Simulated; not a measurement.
# Br2Sn2Dy2, a composed functional: a self-consistent calculation at fixed positions

Program: an electronic-structure code (development build), plane waves with its own PAW datasets. The cell is a known structure type with other elements put in, then strained and with its atoms displaced. It was generated, and needn't be a real material.

## Input

Lengths are in Å, energies in eV and positions fractional. Keys for the starting density, mixing and convergence are left out.

```yaml
crystal:
  lattice:
    - [5.049884, 0.002544, 0.002704]
    - [-2.522739, 4.372617, -0.000549]
    - [0.00424, 0.001454, 7.939129]
  atoms:
    - { symbol: Br, position: [0.667947, 0.336584, 0.305297] }
    - { symbol: Br, position: [0.326389, 0.672817, 0.806883] }
    - { symbol: Sn, position: [0.665073, 0.347559, 0.70533] }
    - { symbol: Sn, position: [0.301748, 0.637067, 0.220648] }
    - { symbol: Dy, position: [0.004029, 0.958935, 0.992393] }
    - { symbol: Dy, position: [0.9754, 0.977838, 0.493252] }
kpoints:
  mp_grid: { grid: [4, 4, 3], shift: [0.0, 0.0, 0.5] }
magnetization:
  spin_polarized: false
scf:
  occupations: { method: methfessel_paxton, width: 0.2033 }
  lower_state_search: "off"
hamiltonian:
  pseudopotentials: { kind: paw }
  xc:
    exchange: { pbe: { weight: 1.0, kappa: 0.843, mu: 0.2574 } }
    correlation: lyp
basis:
  ecutwfc: 420
```

## Result

- Free energy: -38995.0233 eV per cell, -6499.1705 eV per atom (its zero depends on the PAW datasets)
- Energy extrapolated to zero smearing: -38994.9889 eV per cell
- Valence electrons: 82
- k-points at the start of the run: 26
- Spin: not polarised

Electrons near each atom are the smooth valence density's integral over a sphere (radii in Å: Br 1.40, Sn 1.40, Dy 1.40). The spheres may overlap, only waves up to 11 Å⁻¹ are summed, and the values aren't ionic charges.

| Atom | Electrons |
|---|---|
| Br 1 | 6.12 |
| Br 2 | 6.10 |
| Sn 3 | 12.25 |
| Sn 4 | 12.26 |
| Dy 5 | 17.85 |
| Dy 6 | 17.85 |

Long-wave Fourier components of the smooth valence density, as its integral over the cell times exp(-iG·r), in electrons:

| h k l | d, Å | Re | Im |
|---|---|---|---|
| 0 0 1 | 7.939 | -1.15 | -0.20 |
| 1 0 0 | 4.375 | 17.9 | 0.96 |
| 0 1 0 | 4.374 | 13.0 | 5.69 |
| 1 -1 0 | 4.372 | 15.9 | -4.91 |
| 0 0 2 | 3.970 | 5.45 | -0.79 |
| 1 0 1 | 3.834 | -9.47 | -10.7 |
| 0 1 1 | 3.832 | 8.35 | 8.83 |
| 1 -1 1 | 3.831 | 10.1 | 2.84 |
| 0 1 -1 | 3.830 | -8.16 | 6.60 |
| 1 0 -1 | 3.830 | 11.5 | -7.67 |
| 1 -1 -1 | 3.828 | -11.2 | 1.23 |
| 1 0 2 | 2.942 | 33.5 | 6.45 |
| 0 1 2 | 2.940 | 33.3 | 9.56 |
| 1 -1 2 | 2.940 | 32.2 | 0.15 |

This state isn't known to be the ground state.
